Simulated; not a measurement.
# Ti2O6La2, PBE +U: a self-consistent calculation at fixed positions

Program: an electronic-structure code (development build), plane waves with its own PAW datasets. The cell is a known structure type with other elements put in, at an estimated volume. It was generated, and needn't be a real material.

## Input

Lengths are in Å, energies in eV and positions fractional. Keys for the starting density, mixing and convergence are left out.

```yaml
crystal:
  lattice:
    - [0.0, 4.15921933, 4.15921933]
    - [4.15921933, 0.0, 4.15921933]
    - [4.15921933, 4.15921933, 0.0]
  symmetry: { detect: false, time_reversal: true }
  atoms:
    - { symbol: Ti, position: [0.0, 0.0, 0.0], spin: 1.0 }
    - { symbol: Ti, position: [0.5, 0.5, 0.5], spin: 1.0 }
    - { symbol: O, position: [0.75, 0.25, 0.25] }
    - { symbol: O, position: [0.25, 0.75, 0.75] }
    - { symbol: O, position: [0.25, 0.75, 0.25] }
    - { symbol: O, position: [0.75, 0.25, 0.75] }
    - { symbol: O, position: [0.25, 0.25, 0.75] }
    - { symbol: O, position: [0.75, 0.75, 0.25] }
    - { symbol: La, position: [0.25, 0.25, 0.25] }
    - { symbol: La, position: [0.75, 0.75, 0.75] }
kpoints:
  mp_grid: { grid: [4, 4, 4], shift: [0.0, 0.0, 0.0] }
magnetization:
  spin_polarized: true
scf:
  occupations: { method: fermi_dirac, width: 0.055 }
hamiltonian:
  pseudopotentials: { kind: paw }
  xc: pbe
  hubbard:
    projectors: all-electron-ortho-atomic
    sites: [{ species: Ti, l: d, u_eff: 5.23 }]
basis:
  ecutwfc: 420
```

## Result

- Free energy: -20912.3217 eV per cell, -2091.2322 eV per atom (its zero depends on the PAW datasets)
- Energy extrapolated to zero smearing: -20912.3217 eV per cell
- Valence electrons: 82
- k-points at the start of the run: 36
- Spin: collinear
- Total spin moment of the cell: about 2.0 μB

Electrons near each atom are the smooth valence density's integral over a sphere (radii in Å: Ti 1.40, O 0.95, La 1.40). The spheres may overlap, only waves up to 11 Å⁻¹ are summed, and the values aren't ionic charges. The spin moments are the program's own, from other spheres that don't overlap.

| Atom | Electrons | Spin moment, μB |
|---|---|---|
| Ti 1 | 11.22 | 0.72 |
| Ti 2 | 11.22 | 0.72 |
| O 3 | 5.66 | 0.00 |
| O 4 | 5.66 | 0.00 |
| O 5 | 5.66 | -0.01 |
| O 6 | 5.66 | -0.01 |
| O 7 | 5.66 | 0.00 |
| O 8 | 5.66 | 0.00 |
| La 9 | 7.98 | 0.02 |
| La 10 | 7.98 | 0.02 |

Long-wave Fourier components of the smooth valence density, as the integral over the cell of the density times exp(-iG·r), in electrons:

| h k l | d, Å | Re | Im |
|---|---|---|---|
| 1 0 0 | 4.803 | 0.02 | 0.00 |
| 0 1 1 | 4.159 | 16.1 | 0.00 |
| 1 0 1 | 4.159 | 16.1 | 0.00 |
| 1 1 0 | 4.159 | 16.1 | 0.00 |
| 0 1 -1 | 2.941 | 12.9 | 0.00 |
| 1 0 -1 | 2.941 | 12.9 | 0.00 |
| 1 1 2 | 2.941 | 12.9 | 0.00 |
| 1 2 1 | 2.941 | 12.7 | 0.00 |
| 1 -1 0 | 2.941 | 12.8 | 0.00 |
| 2 1 1 | 2.941 | 12.8 | 0.00 |
| 1 2 2 | 2.508 | -0.03 | 0.00 |
| 2 1 2 | 2.508 | -0.13 | 0.00 |
| 0 1 2 | 2.508 | 0.09 | 0.00 |
| 1 0 2 | 2.508 | -0.15 | 0.00 |

This state isn't known to be the ground state.
